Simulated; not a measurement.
# Zn5La, r2SCAN: a self-consistent calculation at fixed positions

Program: an electronic-structure code (development build), plane waves with its own PAW datasets. The cell is a known structure type with other elements put in, then strained and with its atoms displaced. It was generated, and needn't be a real material.

## Input

Lengths are in Å, energies in eV and positions fractional. Keys for the starting density, mixing and convergence are left out.

```yaml
crystal:
  lattice:
    - [5.511369, -0.075302, -0.027756]
    - [-2.820898, 4.848507, 6.6e-05]
    - [-0.022114, -0.012706, 4.364145]
  atoms:
    - { symbol: Zn, position: [0.465604, 0.986008, 0.507296] }
    - { symbol: Zn, position: [0.479834, 0.456077, 0.460077] }
    - { symbol: Zn, position: [0.987502, 0.523474, 0.559119] }
    - { symbol: La, position: [0.96382, 0.960466, 0.993425] }
    - { symbol: Zn, position: [0.294361, 0.647007, 0.96528] }
    - { symbol: Zn, position: [0.663978, 0.359666, 0.043431] }
kpoints:
  mp_grid: { grid: [4, 4, 4], shift: [0.0, 0.5, 0.5] }
magnetization:
  spin_polarized: false
scf:
  occupations: { method: gaussian, width: 0.2435 }
  lower_state_search: "off"
hamiltonian:
  pseudopotentials: { kind: paw }
  xc: r2scan
basis:
  ecutwfc: 500
```

## Result

- Free energy: -22894.2606 eV per cell, -3815.7101 eV per atom (its zero depends on the PAW datasets)
- Energy extrapolated to zero smearing: -22894.2244 eV per cell
- Valence electrons: 71
- k-points at the start of the run: 32
- Spin: not polarised

Electrons near each atom are the smooth valence density's integral over a sphere (radii in Å: Zn 1.40, La 1.40). The spheres may overlap, only waves up to 11 Å⁻¹ are summed, and the values aren't ionic charges.

| Atom | Electrons |
|---|---|
| Zn 1 | 11.28 |
| Zn 2 | 11.33 |
| Zn 3 | 11.43 |
| La 4 | 8.15 |
| Zn 5 | 11.33 |
| Zn 6 | 11.40 |

Long-wave Fourier components of the smooth valence density, as its integral over the cell times exp(-iG·r), in electrons:

| h k l | d, Å | Re | Im |
|---|---|---|---|
| 1 -1 0 | 4.838 | -12.6 | -6.81 |
| 0 1 0 | 4.809 | -15.7 | 1.65 |
| 1 0 0 | 4.726 | -11.3 | -2.18 |
| 0 0 1 | 4.364 | -3.19 | 1.34 |
| 1 -1 -1 | 3.250 | 8.07 | 8.91 |
| 0 1 -1 | 3.241 | 5.78 | 1.90 |
| 1 -1 1 | 3.231 | 1.37 | -2.88 |
| 1 0 -1 | 3.225 | 3.03 | -3.53 |
| 0 1 1 | 3.222 | -3.28 | 1.66 |
| 1 0 1 | 3.188 | 9.70 | 8.13 |
| 1 -2 0 | 2.805 | 11.1 | 7.87 |
| 2 -1 0 | 2.755 | 10.4 | 5.64 |
| 1 1 0 | 2.739 | 10.0 | 4.48 |
| 2 -2 0 | 2.419 | 15.5 | 0.35 |

This state isn't known to be the ground state.
